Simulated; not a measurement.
# CeNiSb, HSE06: a self-consistent calculation at fixed positions

Program: an electronic-structure code (development build), plane waves with its own PAW datasets. The cell is a known structure type with other elements put in, at an estimated volume. It was generated, and needn't be a real material.

## Input

Lengths are in Å, energies in eV and positions fractional. Keys for the starting density, mixing and convergence are left out.

```yaml
crystal:
  lattice:
    - [0.0, 3.214653, 3.214653]
    - [3.214653, 0.0, 3.214653]
    - [3.214653, 3.214653, 0.0]
  atoms:
    - { symbol: Ce, position: [0.5, 0.5, 0.5] }
    - { symbol: Ni, position: [0.25, 0.25, 0.25] }
    - { symbol: Sb, position: [0.0, 0.0, 0.0] }
kpoints:
  mp_grid: { grid: [3, 3, 3], shift: [0, 0, 0] }
magnetization:
  spin_polarized: false
scf:
  occupations: { method: fermi_dirac, width: 0.0663 }
hamiltonian:
  pseudopotentials: { kind: paw }
  xc: hse06
basis:
  ecutwfc: 420
```

## Result

The hybrid ran on the mesh above. Its free energy and density were then corrected to a 5×5×5 mesh, by adding the change that a PBE run showed between the two meshes.

- Free energy: -18907.5371 eV per cell, -6302.5124 eV per atom (its zero depends on the PAW datasets)
- Valence electrons: 45
- k-points at the start of the run: 4
- Spin: not polarised

Electrons near each atom are the smooth valence density's integral over a sphere (radii in Å: Ce 1.40, Ni 1.38, Sb 1.40). The spheres may overlap, only waves up to 11 Å⁻¹ are summed, and the values aren't ionic charges.

| Atom | Electrons |
|---|---|
| Ce 1 | 9.35 |
| Ni 2 | 17.80 |
| Sb 3 | 13.25 |

Long-wave Fourier components of the smooth valence density, as the integral over the cell of the density times exp(-iG·r), in electrons:

| h k l | d, Å | Re | Im |
|---|---|---|---|
| 0 0 1 | 3.712 | 4.28 | -15.0 |
| 0 1 0 | 3.712 | 4.28 | -15.0 |
| 1 0 0 | 3.712 | 4.28 | -15.0 |
| 1 1 1 | 3.712 | 4.28 | 15.0 |
| 0 1 1 | 3.215 | 0.23 | 0.00 |
| 1 0 1 | 3.215 | 0.23 | 0.00 |
| 1 1 0 | 3.215 | 0.23 | 0.00 |
| 0 1 -1 | 2.273 | 20.7 | 0.00 |
| 1 0 -1 | 2.273 | 20.7 | 0.00 |
| 1 1 2 | 2.273 | 20.7 | 0.00 |
| 1 -1 0 | 2.273 | 20.7 | 0.00 |
| 1 2 1 | 2.273 | 20.7 | 0.00 |
| 2 1 1 | 2.273 | 20.7 | 0.00 |
| 0 1 2 | 1.938 | 4.38 | 10.2 |

This state isn't known to be the ground state. Spin polarisation was switched off, and a magnetic state may lie much lower.
